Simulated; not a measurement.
# Sc6Sb2Fe, a composed functional: a self-consistent calculation at fixed positions

Program: an electronic-structure code (development build), plane waves with its own PAW datasets. The cell is strained, with displaced atoms. It was generated, and needn't be a real material.

## Input

Lengths are in Å, energies in eV and positions fractional. Keys for the starting density, mixing and convergence are left out.

```yaml
crystal:
  lattice:
    - [3.73801, 6.654732, -0.011399]
    - [-3.905888, 6.751657, -0.016298]
    - [0.002542, -0.008298, 3.952774]
  atoms:
    - { symbol: Sc, position: [0.22105, 0.777534, 0.02931] }
    - { symbol: Sc, position: [0.764105, 0.986617, 0.912407] }
    - { symbol: Sc, position: [0.029605, 0.197443, 0.903756] }
    - { symbol: Sb, position: [0.33046, 0.348691, 0.957619] }
    - { symbol: Sb, position: [0.662958, 0.696433, 0.035173] }
    - { symbol: Sc, position: [0.611989, 0.413287, 0.473679] }
    - { symbol: Sc, position: [0.433556, 0.013801, 0.543176] }
    - { symbol: Sc, position: [0.004041, 0.613162, 0.463953] }
    - { symbol: Fe, position: [0.973754, 0.029175, 0.459466] }
kpoints:
  mp_grid: { grid: [3, 3, 5], shift: [0.5, 0.0, 0.0] }
magnetization:
  spin_polarized: false
scf:
  occupations: { method: fermi_dirac, width: 0.1113 }
  lower_state_search: "off"
hamiltonian:
  pseudopotentials: { kind: paw }
  xc:
    exchange: { pbe: { weight: 1.0, kappa: 0.502, mu: 0.2518 } }
    correlation: { pbe: { weight: 1.0, beta: 0.0512 } }
basis:
  ecutwfc: 420
```

## Result

- Free energy: -30354.8780 eV per cell, -3372.7642 eV per atom (its zero depends on the PAW datasets)
- Energy extrapolated to zero smearing: -30354.6712 eV per cell
- Valence electrons: 112
- k-points at the start of the run: 23
- Spin: not polarised

Electrons near each atom are the smooth valence density's integral over a sphere (radii in Å: Sc 1.40, Sb 1.40, Fe 1.40). The spheres may overlap, only waves up to 11 Å⁻¹ are summed, and the values aren't ionic charges.

| Atom | Electrons |
|---|---|
| Sc 1 | 9.61 |
| Sc 2 | 9.72 |
| Sc 3 | 9.70 |
| Sb 4 | 13.32 |
| Sb 5 | 13.35 |
| Sc 6 | 9.43 |
| Sc 7 | 9.58 |
| Sc 8 | 9.51 |
| Fe 9 | 15.80 |

Long-wave Fourier components of the smooth valence density, as its integral over the cell times exp(-iG·r), in electrons:

| h k l | d, Å | Re | Im |
|---|---|---|---|
| 0 1 0 | 6.712 | 11.1 | 0.67 |
| 1 1 0 | 6.702 | 5.15 | 3.47 |
| 1 0 0 | 6.568 | 7.00 | 2.59 |
| 0 0 1 | 3.953 | 6.26 | 3.27 |
| 1 2 0 | 3.900 | 13.7 | -8.88 |
| 1 -1 0 | 3.821 | 21.0 | 3.68 |
| 2 1 0 | 3.815 | 22.7 | 1.58 |
| 1 1 -1 | 3.411 | -7.47 | 5.69 |
| 0 1 -1 | 3.411 | -16.0 | 0.10 |
| 0 1 1 | 3.401 | 1.74 | 10.0 |
| 1 1 1 | 3.398 | -12.1 | -4.81 |
| 1 0 -1 | 3.388 | -11.3 | -3.85 |
| 1 0 1 | 3.385 | -7.32 | -7.06 |
| 0 2 0 | 3.356 | 6.41 | -3.90 |

This state isn't known to be the ground state.
